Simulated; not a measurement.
# H2Ni2Lu, r2SCAN with spin-orbit coupling: a self-consistent calculation at fixed positions

Program: an electronic-structure code (development build), plane waves with its own PAW datasets. The cell is a known structure type with other elements put in, at an estimated volume. It was generated, and needn't be a real material.

## Input

Lengths are in Å, energies in eV and positions fractional. Keys for the starting density, mixing and convergence are left out.

```yaml
crystal:
  lattice:
    - [0.0, 3.509277, 0.0]
    - [3.509277, 0.0, 0.0]
    - [1.754638, 1.754638, -4.2664]
  atoms:
    - { symbol: H, position: [0.375, 0.375, 0.25] }
    - { symbol: H, position: [0.625, 0.625, 0.75] }
    - { symbol: Ni, position: [0.75, 0.25, 0.5] }
    - { symbol: Ni, position: [0.25, 0.75, 0.5] }
    - { symbol: Lu, position: [0.0, 0.0, 0.0] }
kpoints:
  mp_grid: { grid: [6, 6, 4], shift: [0.0, 0.0, 0.0] }
magnetization:
  noncollinear: true
  spin_orbit: true
scf:
  occupations: { method: fermi_dirac }
hamiltonian:
  pseudopotentials: { kind: paw_fr }
  xc: r2scan
basis:
  ecutwfc: 500
```

## Result

- Free energy: -26438.6992 eV per cell, -5287.7398 eV per atom (its zero depends on the PAW datasets)
- Energy extrapolated to zero smearing: -26438.6803 eV per cell
- Valence electrons: 63
- k-points at the start of the run: 47
- Spin: spinor wavefunctions, with every site's spin moment under 0.01 μB

Electrons near each atom are the smooth valence density's integral over a sphere (radii in Å: H 0.66, Ni 1.38, Lu 1.40). The spheres may overlap, only waves up to 11 Å⁻¹ are summed, and the values aren't ionic charges.

| Atom | Electrons |
|---|---|
| H 1 | 0.56 |
| H 2 | 0.56 |
| Ni 3 | 17.91 |
| Ni 4 | 17.91 |
| Lu 5 | 22.97 |

Long-wave Fourier components of the smooth valence density, as its integral over the cell times exp(-iG·r), in electrons:

| h k l | d, Å | Re | Im |
|---|---|---|---|
| 0 0 1 | 4.266 | -10.9 | 0.00 |
| 0 1 0 | 3.245 | 17.0 | 0.00 |
| 0 1 1 | 3.245 | 17.0 | 0.00 |
| 1 0 0 | 3.245 | 17.0 | 0.00 |
| 1 0 1 | 3.245 | 17.0 | 0.00 |
| 1 -1 0 | 2.481 | -8.37 | 0.00 |
| 1 1 1 | 2.481 | -8.37 | 0.00 |
| 0 1 2 | 2.210 | 14.4 | 0.00 |
| 1 0 2 | 2.210 | 14.4 | 0.00 |
| 0 1 -1 | 2.210 | 14.4 | 0.00 |
| 1 0 -1 | 2.210 | 14.4 | 0.00 |
| 1 1 2 | 2.145 | 35.6 | 0.00 |
| 1 -1 1 | 2.145 | 35.6 | 0.00 |
| 1 -1 -1 | 2.145 | 35.6 | 0.00 |

This state isn't known to be the ground state.
